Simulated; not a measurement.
# Ba2Pt4, r2SCAN: a self-consistent calculation at fixed positions

Program: an electronic-structure code (development build), plane waves with its own PAW datasets. The cell is a known structure type with other elements put in, at an estimated volume. It was generated, and needn't be a real material.

## Input

Lengths are in Å, energies in eV and positions fractional. Keys for the starting density, mixing and convergence are left out.

```yaml
crystal:
  lattice:
    - [0.0, 3.940946, 3.940946]
    - [3.940946, 0.0, 3.940946]
    - [3.940946, 3.940946, 0.0]
  atoms:
    - { symbol: Ba, position: [0.0, 0.0, 0.0] }
    - { symbol: Ba, position: [0.25, 0.25, 0.25] }
    - { symbol: Pt, position: [0.625, 0.625, 0.625] }
    - { symbol: Pt, position: [0.125, 0.625, 0.625] }
    - { symbol: Pt, position: [0.625, 0.625, 0.125] }
    - { symbol: Pt, position: [0.625, 0.125, 0.625] }
kpoints:
  mp_grid: { grid: [4, 4, 4], shift: [0.0, 0.0, 0.0] }
magnetization:
  spin_polarized: false
scf:
  occupations: { method: fermi_dirac }
  lower_state_search: "off"
hamiltonian:
  pseudopotentials: { kind: paw }
  xc: r2scan
basis:
  ecutwfc: 500
```

## Result

- Free energy: -62081.3500 eV per cell, -10346.8917 eV per atom (its zero depends on the PAW datasets)
- Energy extrapolated to zero smearing: -62081.3241 eV per cell
- Valence electrons: 92
- k-points at the start of the run: 8
- Spin: not polarised

Electrons near each atom are the smooth valence density's integral over a sphere (radii in Å: Ba 1.40, Pt 1.40). The spheres may overlap, only waves up to 11 Å⁻¹ are summed, and the values aren't ionic charges.

| Atom | Electrons |
|---|---|
| Ba 1 | 7.51 |
| Ba 2 | 7.51 |
| Pt 3 | 17.07 |
| Pt 4 | 17.07 |
| Pt 5 | 17.07 |
| Pt 6 | 17.07 |

Long-wave Fourier components of the smooth valence density, as its integral over the cell times exp(-iG·r), in electrons:

| h k l | d, Å | Re | Im |
|---|---|---|---|
| 0 0 1 | 4.551 | -14.3 | 14.3 |
| 0 1 0 | 4.551 | -14.3 | 14.3 |
| 1 0 0 | 4.551 | -14.3 | 14.3 |
| 1 1 1 | 4.551 | -14.3 | -14.3 |
| 0 1 -1 | 2.787 | 5.68 | 0.00 |
| 1 0 -1 | 2.787 | 5.68 | 0.00 |
| 1 1 2 | 2.787 | 5.68 | 0.00 |
| 1 2 1 | 2.787 | 5.68 | 0.00 |
| 1 -1 0 | 2.787 | 5.68 | 0.00 |
| 2 1 1 | 2.787 | 5.68 | 0.00 |
| 0 1 2 | 2.377 | 13.8 | 13.8 |
| 0 2 1 | 2.377 | 13.8 | 13.8 |
| 1 0 2 | 2.377 | 13.8 | 13.8 |
| 1 1 -1 | 2.377 | 13.8 | -13.8 |

This state isn't known to be the ground state.
